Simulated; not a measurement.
# SnAg, PBE: a self-consistent calculation at fixed positions

Program: an electronic-structure code (development build), plane waves with its own PAW datasets. The cell is a known structure type with other elements put in, at an estimated volume. It was generated, and needn't be a real material.

## Input

Lengths are in Å, energies in eV and positions fractional. Keys for the starting density, mixing and convergence are left out.

```yaml
crystal:
  lattice:
    - [0.0, 2.853563, 2.853563]
    - [2.853563, 0.0, 2.853563]
    - [2.853563, 2.853563, 0.0]
  atoms:
    - { symbol: Sn, position: [0.0, 0.0, 0.0] }
    - { symbol: Ag, position: [0.5, 0.5, 0.5] }
kpoints:
  mp_grid: { grid: [6, 6, 6], shift: [0.0, 0.0, 0.0] }
magnetization:
  spin_polarized: false
scf:
  occupations: { method: fermi_dirac }
  lower_state_search: "off"
hamiltonian:
  pseudopotentials: { kind: paw }
  xc: pbe
basis:
  ecutwfc: 420
```

## Result

- Free energy: -13614.4676 eV per cell, -6807.2338 eV per atom (its zero depends on the PAW datasets)
- Energy extrapolated to zero smearing: -13614.4553 eV per cell
- Valence electrons: 33
- k-points at the start of the run: 16
- Spin: not polarised

Electrons near each atom are the smooth valence density's integral over a sphere (radii in Å: Sn 1.40, Ag 1.40). The spheres may overlap, only waves up to 11 Å⁻¹ are summed, and the values aren't ionic charges.

| Atom | Electrons |
|---|---|
| Sn 1 | 12.19 |
| Ag 2 | 18.13 |

Long-wave Fourier components of the smooth valence density, as its integral over the cell times exp(-iG·r), in electrons:

| h k l | d, Å | Re | Im |
|---|---|---|---|
| 0 0 1 | 3.295 | -4.68 | 0.00 |
| 0 1 0 | 3.295 | -4.68 | 0.00 |
| 1 0 0 | 3.295 | -4.68 | 0.00 |
| 1 1 1 | 3.295 | -4.68 | 0.00 |
| 0 1 1 | 2.854 | 19.9 | 0.00 |
| 1 0 1 | 2.854 | 19.9 | 0.00 |
| 1 1 0 | 2.854 | 19.9 | 0.00 |
| 0 1 -1 | 2.018 | 13.7 | 0.00 |
| 1 0 -1 | 2.018 | 13.7 | 0.00 |
| 1 1 2 | 2.018 | 13.7 | 0.00 |
| 1 2 1 | 2.018 | 13.7 | 0.00 |
| 1 -1 0 | 2.018 | 13.7 | 0.00 |
| 2 1 1 | 2.018 | 13.7 | 0.00 |
| 1 1 -1 | 1.721 | -2.41 | 0.00 |

This state isn't known to be the ground state.
